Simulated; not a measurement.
# La2P2, r2SCAN with spin-orbit coupling: a self-consistent calculation at fixed positions

Program: an electronic-structure code (development build), plane waves with its own PAW datasets. The cell is strained, with displaced atoms. It was generated, and needn't be a real material.

## Input

Lengths are in Å, energies in eV and positions fractional. Keys for the starting density, mixing and convergence are left out.

```yaml
crystal:
  lattice:
    - [-2.997526, 0.003991, 2.982173]
    - [3.05018, 0.023586, 3.034827]
    - [0.019595, 6.010608, 0.027577]
  atoms:
    - { symbol: La, position: [0.001176, 0.998207, 0.006815] }
    - { symbol: La, position: [0.51356, 0.499047, 0.496104] }
    - { symbol: P, position: [0.005835, 0.023954, 0.502949] }
    - { symbol: P, position: [0.487616, 0.473426, 0.995228] }
kpoints:
  mp_grid: { grid: [4, 4, 3], shift: [0.5, 0.5, 0.5] }
magnetization:
  noncollinear: true
  spin_orbit: true
scf:
  occupations: { method: fermi_dirac, width: 0.1293 }
hamiltonian:
  pseudopotentials: { kind: paw_fr }
  xc: r2scan
basis:
  ecutwfc: 500
```

## Result

- Free energy: -14026.4309 eV per cell, -3506.6077 eV per atom (its zero depends on the PAW datasets)
- Energy extrapolated to zero smearing: -14026.4271 eV per cell
- Valence electrons: 32
- k-points at the start of the run: 24
- Spin: spinor wavefunctions, with every site's spin moment under 0.01 μB

Electrons near each atom are the smooth valence density's integral over a sphere (radii in Å: La 1.40, P 1.39). The spheres may overlap, only waves up to 11 Å⁻¹ are summed, and the values aren't ionic charges.

| Atom | Electrons |
|---|---|
| La 1 | 8.16 |
| La 2 | 8.16 |
| P 3 | 4.59 |
| P 4 | 4.59 |

Long-wave Fourier components of the smooth valence density, as its integral over the cell times exp(-iG·r), in electrons:

| h k l | d, Å | Re | Im |
|---|---|---|---|
| 0 0 1 | 6.010 | -0.01 | -0.35 |
| 0 1 0 | 4.303 | 0.01 | -1.04 |
| 1 0 0 | 4.228 | 0.03 | 0.11 |
| 0 1 1 | 3.517 | 5.12 | -0.08 |
| 0 1 -1 | 3.480 | 5.04 | 0.17 |
| 1 0 1 | 3.461 | 4.98 | -0.69 |
| 1 0 -1 | 3.455 | 4.94 | -0.44 |
| 1 -1 0 | 3.023 | 11.8 | -0.38 |
| 1 1 0 | 3.008 | 11.7 | -0.18 |
| 0 0 2 | 3.005 | 11.7 | -0.10 |
| 1 -1 -1 | 2.708 | 0.03 | 0.10 |
| 1 1 1 | 2.700 | -0.02 | 0.71 |
| 1 -1 1 | 2.694 | 0.01 | -0.23 |
| 1 1 -1 | 2.680 | 0.00 | 1.03 |

This state isn't known to be the ground state.
